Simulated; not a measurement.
# S6P2Tl2, PBE: a self-consistent calculation at fixed positions

Program: an electronic-structure code (development build), plane waves with its own PAW datasets. The cell is strained, with displaced atoms. It was generated, and needn't be a real material.

## Input

Lengths are in Å, energies in eV and positions fractional. Keys for the starting density, mixing and convergence are left out.

```yaml
crystal:
  lattice:
    - [-0.002401, 6.765305, 0.028753]
    - [3.85524, -3.365221, 4.389357]
    - [3.896033, 3.362458, -4.427346]
  atoms:
    - { symbol: S, position: [0.509899, 0.304158, 0.299978] }
    - { symbol: S, position: [0.496586, 0.703325, 0.704905] }
    - { symbol: P, position: [0.323786, 0.327157, 0.663623] }
    - { symbol: P, position: [0.656432, 0.657017, 0.32503] }
    - { symbol: Tl, position: [0.997822, 0.733262, 0.730951] }
    - { symbol: Tl, position: [0.992699, 0.249668, 0.262159] }
    - { symbol: S, position: [0.471743, 0.222468, 0.779297] }
    - { symbol: S, position: [0.977005, 0.224146, 0.776157] }
    - { symbol: S, position: [0.52768, 0.780523, 0.222087] }
    - { symbol: S, position: [0.021684, 0.772539, 0.227173] }
kpoints:
  mp_grid: { grid: [4, 3, 3], shift: [0.0, 0.5, 0.5] }
magnetization:
  spin_polarized: false
scf:
  occupations: { method: fermi_dirac }
  lower_state_search: "off"
hamiltonian:
  pseudopotentials: { kind: paw }
  xc: pbe
basis:
  ecutwfc: 420
```

## Result

- Free energy: -29814.7200 eV per cell, -2981.4720 eV per atom (its zero depends on the PAW datasets)
- Energy extrapolated to zero smearing: -29814.7199 eV per cell
- Valence electrons: 72
- k-points at the start of the run: 19
- Spin: not polarised

Electrons near each atom are the smooth valence density's integral over a sphere (radii in Å: S 1.32, P 1.39, Tl 1.40). The spheres may overlap, only waves up to 11 Å⁻¹ are summed, and the values aren't ionic charges.

| Atom | Electrons |
|---|---|
| S 1 | 5.57 |
| S 2 | 5.40 |
| P 3 | 5.72 |
| P 4 | 5.73 |
| Tl 5 | 11.13 |
| Tl 6 | 11.14 |
| S 7 | 5.43 |
| S 8 | 5.57 |
| S 9 | 5.53 |
| S 10 | 5.44 |

Long-wave Fourier components of the smooth valence density, as the integral over the cell of the density times exp(-iG·r), in electrons:

| h k l | d, Å | Re | Im |
|---|---|---|---|
| 0 0 1 | 5.858 | -5.30 | -0.11 |
| 0 1 0 | 5.801 | -4.63 | -0.12 |
| 1 0 0 | 5.396 | 8.11 | 0.58 |
| 1 -1 1 | 5.352 | 8.08 | 0.10 |
| 1 -1 0 | 5.098 | 7.91 | 0.11 |
| 1 0 1 | 5.095 | 8.18 | 0.34 |
| 0 1 -1 | 4.422 | 8.31 | 0.36 |
| 0 1 1 | 3.876 | -3.18 | -0.72 |
| 2 -1 1 | 3.383 | 12.7 | 0.75 |
| 1 0 -1 | 3.362 | -2.74 | -0.11 |
| 1 -1 2 | 3.340 | -1.94 | -0.22 |
| 1 1 0 | 3.340 | -0.83 | -0.34 |
| 1 -2 1 | 3.320 | -0.33 | 0.08 |
| 1 -1 -1 | 3.157 | -11.3 | 0.72 |

This state isn't known to be the ground state.
